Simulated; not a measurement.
# O2Sb4F4Mn4, a composed functional: a self-consistent calculation at fixed positions

Program: an electronic-structure code (development build), plane waves with its own PAW datasets. The cell is a known structure type with other elements put in, at an estimated volume. It was generated, and needn't be a real material.

## Input

Lengths are in Å, energies in eV and positions fractional. Keys for the starting density, mixing and convergence are left out.

```yaml
crystal:
  lattice:
    - [4.156842, 0.0, 0.0]
    - [-2.078421, 3.599931, 0.0]
    - [0.0, 0.0, 17.686438]
  atoms:
    - { symbol: O, position: [0.3333, 0.6667, 0.75] }
    - { symbol: O, position: [0.6666, 0.3333, 0.25] }
    - { symbol: Sb, position: [0.3333, 0.6667, 0.3873] }
    - { symbol: Sb, position: [0.6666, 0.3333, 0.8873] }
    - { symbol: Sb, position: [0.3333, 0.6667, 0.1127] }
    - { symbol: Sb, position: [0.6667, 0.3334, 0.6127] }
    - { symbol: F, position: [0.0, 0.0, 0.25] }
    - { symbol: F, position: [0.0, 0.0, 0.75] }
    - { symbol: F, position: [0.0, 0.0, 0.0] }
    - { symbol: F, position: [0.0, 0.0, 0.5] }
    - { symbol: Mn, position: [0.3333, 0.6667, 0.6495] }
    - { symbol: Mn, position: [0.6666, 0.3333, 0.1495] }
    - { symbol: Mn, position: [0.3333, 0.6667, 0.8505] }
    - { symbol: Mn, position: [0.6667, 0.3334, 0.3505] }
kpoints:
  mp_grid: { grid: [5, 5, 1], shift: [0.0, 0.0, 0.0] }
magnetization:
  spin_polarized: false
scf:
  occupations: { method: fermi_dirac }
  lower_state_search: "off"
hamiltonian:
  pseudopotentials: { kind: paw }
  xc: { exchange: b88, correlation: pbe }
total_charge: 1
basis:
  ecutwfc: 420
```

## Result

- Free energy: -46013.2911 eV per cell, -3286.6637 eV per atom (its zero depends on the PAW datasets)
- Energy extrapolated to zero smearing: -46013.0440 eV per cell
- Valence electrons: 159
- k-points at the start of the run: 13
- Spin: not polarised

Electrons near each atom are the smooth valence density's integral over a sphere (radii in Å: O 0.95, Sb 1.40, F 0.96, Mn 1.40). The spheres may overlap, only waves up to 11 Å⁻¹ are summed, and the values aren't ionic charges.

| Atom | Electrons |
|---|---|
| O 1 | 5.56 |
| O 2 | 5.56 |
| Sb 3 | 13.06 |
| Sb 4 | 13.06 |
| Sb 5 | 13.06 |
| Sb 6 | 13.06 |
| F 7 | 6.55 |
| F 8 | 6.55 |
| F 9 | 6.54 |
| F 10 | 6.54 |
| Mn 11 | 14.92 |
| Mn 12 | 14.92 |
| Mn 13 | 14.92 |
| Mn 14 | 14.92 |

Long-wave Fourier components of the smooth valence density, as its integral over the cell times exp(-iG·r), in electrons:

| h k l | d, Å | Re | Im |
|---|---|---|---|
| 0 0 2 | 8.843 | -20.3 | 0.00 |
| 0 0 4 | 4.422 | -47.8 | 0.00 |
| 0 1 0 | 3.600 | -23.6 | 0.01 |
| 1 0 0 | 3.600 | -23.6 | -0.01 |
| 1 -1 0 | 3.600 | -23.6 | -0.01 |
| 0 1 1 | 3.528 | -17.4 | 0.00 |
| 0 1 -1 | 3.528 | 17.4 | -0.01 |
| 1 0 1 | 3.528 | 17.4 | 0.00 |
| 1 0 -1 | 3.528 | -17.4 | -0.01 |
| 1 -1 1 | 3.528 | -17.4 | -0.01 |
| 1 -1 -1 | 3.528 | 17.4 | 0.01 |
| 0 1 2 | 3.334 | 8.45 | 0.00 |
| 0 1 -2 | 3.334 | 8.45 | 0.00 |
| 1 0 2 | 3.334 | 8.45 | 0.00 |

This state isn't known to be the ground state.
